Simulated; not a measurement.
# S4RuInCd, PBEsol: a self-consistent calculation at fixed positions

Program: an electronic-structure code (development build), plane waves with its own PAW datasets. The cell is a known structure type with other elements put in, at an estimated volume. It was generated, and needn't be a real material.

## Input

Lengths are in Å, energies in eV and positions fractional. Keys for the starting density, mixing and convergence are left out.

```yaml
crystal:
  lattice:
    - [3.845786, 0.0, 0.0]
    - [-1.922893, 3.330549, 0.0]
    - [0.0, 0.0, 12.500033]
  atoms:
    - { symbol: S, position: [0.0, 0.0, 0.342] }
    - { symbol: S, position: [0.3333, 0.6667, 0.102] }
    - { symbol: Ru, position: [0.3333, 0.6667, 0.286] }
    - { symbol: In, position: [0.3333, 0.6667, 0.804] }
    - { symbol: Cd, position: [0.0, 0.0, 0.537] }
    - { symbol: S, position: [0.6667, 0.3333, 0.923] }
    - { symbol: S, position: [0.3333, 0.6667, 0.611] }
kpoints:
  mp_grid: { grid: [5, 5, 2], shift: [0.0, 0.0, 0.0] }
magnetization:
  spin_polarized: false
scf:
  occupations: { method: methfessel_paxton, width: 0.0546 }
  lower_state_search: "off"
hamiltonian:
  pseudopotentials: { kind: paw }
  xc: pbesol
basis:
  ecutwfc: 420
```

## Result

- Free energy: -23065.7176 eV per cell, -3295.1025 eV per atom (its zero depends on the PAW datasets)
- Energy extrapolated to zero smearing: -23065.7174 eV per cell
- Valence electrons: 73
- k-points at the start of the run: 18
- Spin: not polarised

Electrons near each atom are the smooth valence density's integral over a sphere (radii in Å: S 1.32, Ru 1.40, In 1.40, Cd 1.40). The spheres may overlap, only waves up to 11 Å⁻¹ are summed, and the values aren't ionic charges.

| Atom | Electrons |
|---|---|
| S 1 | 5.58 |
| S 2 | 5.04 |
| Ru 3 | 15.20 |
| In 4 | 11.44 |
| Cd 5 | 19.01 |
| S 6 | 5.08 |
| S 7 | 5.54 |

Long-wave Fourier components of the smooth valence density, as its integral over the cell times exp(-iG·r), in electrons:

| h k l | d, Å | Re | Im |
|---|---|---|---|
| 0 0 1 | 12.500 | -16.0 | -0.77 |
| 0 0 2 | 6.250 | -2.13 | 3.99 |
| 0 0 3 | 4.167 | -7.85 | 17.6 |
| 1 0 0 | 3.330 | 3.48 | -18.8 |
| 0 1 0 | 3.330 | 3.48 | 18.8 |
| 1 -1 0 | 3.330 | 3.47 | 18.7 |
| 1 0 1 | 3.218 | -19.8 | 3.14 |
| 1 0 -1 | 3.218 | -13.6 | 0.64 |
| 0 1 1 | 3.218 | -13.6 | -0.64 |
| 0 1 -1 | 3.218 | -19.8 | -3.14 |
| 1 -1 1 | 3.218 | -13.6 | -0.64 |
| 1 -1 -1 | 3.218 | -19.8 | -3.14 |
| 0 0 4 | 3.125 | 7.94 | -28.4 |
| 1 0 2 | 2.939 | 18.4 | 5.85 |

This state isn't known to be the ground state.
